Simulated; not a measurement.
# Si4, ωPBEh: a self-consistent calculation at fixed positions

Program: an electronic-structure code (development build), plane waves with its own PAW datasets. The cell is a known structure type with other elements put in, at an estimated volume. It was generated, and needn't be a real material.

## Input

Lengths are in Å, energies in eV and positions fractional. Keys for the starting density, mixing and convergence are left out.

```yaml
crystal:
  lattice:
    - [0.0, 2.710592, 2.710592]
    - [2.710592, 0.0, 2.710592]
    - [2.710592, 2.710592, 0.0]
  atoms:
    - { symbol: Si, position: [0.0, 0.0, 0.0] }
    - { symbol: Si, position: [0.5, 0.0, 0.0] }
    - { symbol: Si, position: [0.0, 0.0, 0.5] }
    - { symbol: Si, position: [0.0, 0.5, 0.0] }
kpoints:
  mp_grid: { grid: [4, 4, 4], shift: [0, 0, 0] }
magnetization:
  spin_polarized: false
scf:
  occupations: { method: fermi_dirac }
hamiltonian:
  pseudopotentials: { kind: paw }
  xc: wpbeh
basis:
  ecutwfc: 420
```

## Result

The hybrid ran on the mesh above. Its free energy and density were then corrected to a 6×6×6 mesh, by adding the change that a PBE run showed between the two meshes.

- Free energy: -2524.8506 eV per cell, -631.2127 eV per atom (its zero depends on the PAW datasets)
- Valence electrons: 16
- k-points at the start of the run: 8
- Spin: not polarised

Electrons near each atom are the smooth valence density's integral over a sphere (radii in Å: Si 1.40). The spheres may overlap, only waves up to 11 Å⁻¹ are summed, and the values aren't ionic charges.

| Atom | Electrons |
|---|---|
| Si 1 | 6.30 |
| Si 2 | 6.30 |
| Si 3 | 6.30 |
| Si 4 | 6.30 |

Long-wave Fourier components of the smooth valence density, as its integral over the cell times exp(-iG·r), in electrons:

| h k l | d, Å | Re | Im |
|---|---|---|---|
| 0 0 1 | 3.130 | 2.80 | 0.00 |
| 0 1 0 | 3.130 | 2.80 | 0.00 |
| 1 0 0 | 3.130 | 2.80 | 0.00 |
| 1 1 1 | 3.130 | -2.80 | 0.00 |
| 0 1 -1 | 1.917 | 0.29 | 0.00 |
| 1 0 -1 | 1.917 | 0.29 | 0.00 |
| 1 1 2 | 1.917 | -0.29 | 0.00 |
| 1 2 1 | 1.917 | -0.29 | 0.00 |
| 1 -1 0 | 1.917 | 0.29 | 0.00 |
| 2 1 1 | 1.917 | -0.29 | 0.00 |
| 0 1 2 | 1.635 | -0.49 | 0.00 |
| 0 2 1 | 1.635 | -0.49 | 0.00 |
| 1 0 2 | 1.635 | -0.49 | 0.00 |
| 1 1 -1 | 1.635 | 0.49 | 0.00 |

This state isn't known to be the ground state.
